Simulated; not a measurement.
# Mn2O4H4, PBE +U: a self-consistent calculation at fixed positions

Program: an electronic-structure code (development build), plane waves with its own PAW datasets. The cell matches entry 1548809 of the Crystallography Open Database, at 1.025 times its volume per atom.

## Input

Lengths are in Å, energies in eV and positions fractional. Keys for the starting density, mixing and convergence are left out.

```yaml
crystal:
  lattice:
    - [0.0, 5.675374, 0.0]
    - [3.276682, 0.0, 0.0]
    - [0.0, 0.0, 4.51678]
  atoms:
    - { symbol: Mn, position: [0.0, 0.0, 0.0], spin: 4.5 }
    - { symbol: Mn, position: [0.5, 0.5, 0.0], spin: -4.5 }
    - { symbol: O, position: [0.33335, 0.99995, 0.226] }
    - { symbol: O, position: [0.83335, 0.49995, 0.226] }
    - { symbol: O, position: [0.16665, 0.50005, 0.774] }
    - { symbol: O, position: [0.66665, 5.0e-05, 0.774] }
    - { symbol: H, position: [0.33335, 0.99995, 0.446] }
    - { symbol: H, position: [0.83335, 0.49995, 0.446] }
    - { symbol: H, position: [0.16665, 0.50005, 0.554] }
    - { symbol: H, position: [0.66665, 5.0e-05, 0.554] }
kpoints:
  mp_grid: { grid: [3, 6, 4], shift: [0.0, 0.0, 0.0] }
magnetization:
  spin_polarized: true
scf:
  occupations: { method: cold, width: 0.0105 }
hamiltonian:
  pseudopotentials: { kind: paw }
  xc: pbe
  hubbard:
    projectors: all-electron-ortho-atomic
    sites: [{ species: Mn, l: d, u_eff: 2.99 }]
    double_counting: amf
basis:
  ecutwfc: 420
```

## Result

- Free energy: -10134.0574 eV per cell, -1013.4057 eV per atom (its zero depends on the PAW datasets)
- Energy extrapolated to zero smearing: -10134.0574 eV per cell
- Valence electrons: 58
- k-points at the start of the run: 38
- Spin: collinear
- Total spin moment of the cell: about 0.0 μB

Electrons near each atom are the smooth valence density's integral over a sphere (radii in Å: Mn 1.40, O 0.95, H 0.66). The spheres may overlap, only waves up to 11 Å⁻¹ are summed, and the values aren't ionic charges. The spin moments are the program's own, from other spheres that don't overlap.

| Atom | Electrons | Spin moment, μB |
|---|---|---|
| Mn 1 | 14.33 | 0.83 |
| Mn 2 | 14.33 | -0.83 |
| O 3 | 5.84 | 0.00 |
| O 4 | 5.84 | 0.00 |
| O 5 | 5.84 | 0.00 |
| O 6 | 5.84 | 0.00 |
| H 7 | 0.99 | 0.00 |
| H 8 | 0.99 | 0.00 |
| H 9 | 0.99 | 0.00 |
| H 10 | 0.99 | 0.00 |

Long-wave Fourier components of the smooth valence density, as its integral over the cell times exp(-iG·r), in electrons:

| h k l | d, Å | Re | Im |
|---|---|---|---|
| 0 0 1 | 4.517 | 25.4 | 0.00 |
| 1 0 1 | 3.534 | -0.02 | 0.00 |
| 1 0 -1 | 3.534 | 0.04 | 0.00 |
| 0 1 0 | 3.277 | -0.03 | 0.00 |
| 1 1 0 | 2.838 | 10.4 | 0.00 |
| 1 -1 0 | 2.838 | 10.5 | 0.00 |
| 2 0 0 | 2.838 | 10.5 | 0.00 |
| 0 1 -1 | 2.652 | -0.05 | 0.00 |
| 1 1 1 | 2.403 | 4.05 | 0.00 |
| 1 1 -1 | 2.403 | 30.9 | 0.00 |
| 1 -1 1 | 2.403 | 4.11 | 0.00 |
| 1 -1 -1 | 2.403 | 30.9 | 0.00 |
| 2 0 1 | 2.403 | 30.9 | 0.00 |
| 2 0 -1 | 2.403 | 4.10 | 0.00 |

A later search on this cell and these settings reached a state 1.2 meV per atom lower, so the state above isn't the ground state.
